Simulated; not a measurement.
# Li2Se4H6, PBE: a self-consistent calculation at fixed positions

Program: an electronic-structure code (development build), plane waves with its own PAW datasets. The cell is a known structure type with other elements put in, at an estimated volume. It was generated, and needn't be a real material.

## Input

Lengths are in Å, energies in eV and positions fractional. Keys for the starting density, mixing and convergence are left out.

```yaml
crystal:
  lattice:
    - [4.469463, 5.005958, 0.0]
    - [4.469463, -5.005958, 0.0]
    - [1.324041, 0.0, -3.616737]
  atoms:
    - { symbol: Li, position: [0.3479, 0.6521, 0.5] }
    - { symbol: Li, position: [0.6521, 0.3479, 0.5] }
    - { symbol: Se, position: [0.286, 0.286, 0.6041] }
    - { symbol: Se, position: [0.714, 0.714, 0.3959] }
    - { symbol: Se, position: [0.20668, 0.79332, 0.0] }
    - { symbol: Se, position: [0.79332, 0.20668, 0.0] }
    - { symbol: H, position: [0.2653, 0.2653, 0.3263] }
    - { symbol: H, position: [0.7347, 0.7347, 0.6737] }
    - { symbol: H, position: [0.2439, 0.97862, 0.8611] }
    - { symbol: H, position: [0.02138, 0.7561, 0.1389] }
    - { symbol: H, position: [0.7561, 0.02138, 0.1389] }
    - { symbol: H, position: [0.97862, 0.2439, 0.8611] }
kpoints:
  mp_grid: { grid: [3, 3, 5], shift: [0.0, 0.0, 0.0] }
magnetization:
  spin_polarized: false
scf:
  occupations: { method: cold, width: 0.0116 }
  lower_state_search: "off"
hamiltonian:
  pseudopotentials: { kind: paw }
  xc: pbe
basis:
  ecutwfc: 420
```

## Result

- Free energy: -22373.0118 eV per cell, -1864.4176 eV per atom (its zero depends on the PAW datasets)
- Energy extrapolated to zero smearing: -22373.0118 eV per cell
- Valence electrons: 76
- k-points at the start of the run: 16
- Spin: not polarised

Electrons near each atom are the smooth valence density's integral over a sphere (radii in Å: Li 1.40, Se 1.40, H 0.66). The spheres may overlap, only waves up to 11 Å⁻¹ are summed, and the values aren't ionic charges.

| Atom | Electrons |
|---|---|
| Li 1 | 3.24 |
| Li 2 | 3.24 |
| Se 3 | 15.71 |
| Se 4 | 15.71 |
| Se 5 | 15.98 |
| Se 6 | 15.98 |
| H 7 | 1.14 |
| H 8 | 1.14 |
| H 9 | 1.02 |
| H 10 | 1.02 |
| H 11 | 1.02 |
| H 12 | 1.02 |

Long-wave Fourier components of the smooth valence density, as its integral over the cell times exp(-iG·r), in electrons:

| h k l | d, Å | Re | Im |
|---|---|---|---|
| 0 1 0 | 6.432 | -0.15 | 0.00 |
| 1 0 0 | 6.432 | -0.15 | 0.00 |
| 1 -1 0 | 5.006 | 3.87 | 0.00 |
| 1 1 0 | 4.197 | 6.08 | 0.00 |
| 0 0 1 | 3.617 | 1.68 | 0.00 |
| 0 1 1 | 3.581 | 28.4 | 0.00 |
| 1 0 1 | 3.581 | 28.4 | 0.00 |
| 1 1 1 | 3.373 | 33.1 | 0.00 |
| 0 2 0 | 3.216 | -42.9 | 0.00 |
| 2 0 0 | 3.216 | -42.9 | 0.00 |
| 2 -1 0 | 3.101 | -19.4 | 0.00 |
| 1 -2 0 | 3.101 | -19.4 | 0.00 |
| 1 -1 -1 | 2.932 | -35.2 | 0.00 |
| 1 -1 1 | 2.932 | -35.2 | 0.00 |

This state isn't known to be the ground state.
